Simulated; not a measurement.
# SnLiMgPd, r2SCAN: a self-consistent calculation at fixed positions

Program: an electronic-structure code (development build), plane waves with its own PAW datasets. The cell is a slab in vacuum. It was generated, and needn't be a real material.

## Input

Lengths are in Å, energies in eV and positions fractional. Keys for the starting density, mixing and convergence are left out.

```yaml
crystal:
  lattice:
    - [4.549579, 0.0, 0.0]
    - [2.270313, 3.955288, 0.0]
    - [0.0, 0.0, 20.26696753]
  atoms:
    - { symbol: Sn, position: [0.243353, 0.336759, 0.58059833] }
    - { symbol: Li, position: [0.947263, 0.950655, 0.54391557] }
    - { symbol: Mg, position: [0.587859, 0.649379, 0.48854455] }
    - { symbol: Pd, position: [0.193613, 0.356768, 0.41940167] }
kpoints:
  mp_grid: { grid: [5, 5, 1], shift: [0.0, 0.5, 0.0] }
magnetization:
  spin_polarized: false
scf:
  occupations: { method: fermi_dirac }
  lower_state_search: "off"
hamiltonian:
  pseudopotentials: { kind: paw }
  xc: r2scan
efield:
  axis: 3
  dipole_correction: true
basis:
  ecutwfc: 500
```

## Result

- Free energy: -15153.9766 eV per cell, -3788.4942 eV per atom (its zero depends on the PAW datasets)
- Energy extrapolated to zero smearing: -15153.9451 eV per cell
- Valence electrons: 45
- k-points at the start of the run: 13
- Spin: not polarised

Electrons near each atom are the smooth valence density's integral over a sphere (radii in Å: Sn 1.40, Li 1.40, Mg 1.40, Pd 1.40). The spheres may overlap, only waves up to 11 Å⁻¹ are summed, and the values aren't ionic charges.

| Atom | Electrons |
|---|---|
| Sn 1 | 12.15 |
| Li 2 | 2.76 |
| Mg 3 | 8.76 |
| Pd 4 | 17.05 |

Long-wave Fourier components of the smooth valence density, as its integral over the cell times exp(-iG·r), in electrons:

| h k l | d, Å | Re | Im |
|---|---|---|---|
| 0 0 1 | 20.267 | -40.3 | -1.84 |
| 0 0 2 | 10.133 | 28.0 | 3.33 |
| 0 0 3 | 6.756 | -12.2 | -4.12 |
| 0 0 4 | 5.067 | -2.37 | 4.01 |
| 0 0 5 | 4.053 | 12.0 | -3.05 |
| 0 1 0 | 3.955 | -16.5 | -12.4 |
| 1 0 0 | 3.946 | 0.59 | -18.1 |
| 1 1 0 | 3.942 | -19.6 | 2.53 |
| 0 1 1 | 3.882 | 13.8 | 12.4 |
| 0 1 -1 | 3.882 | 15.6 | 7.34 |
| 1 0 1 | 3.873 | -1.26 | 14.0 |
| 1 0 -1 | 3.873 | 1.54 | 16.3 |
| 1 1 1 | 3.869 | 15.7 | 1.24 |
| 1 1 -1 | 3.869 | 17.8 | -3.92 |

This state isn't known to be the ground state.
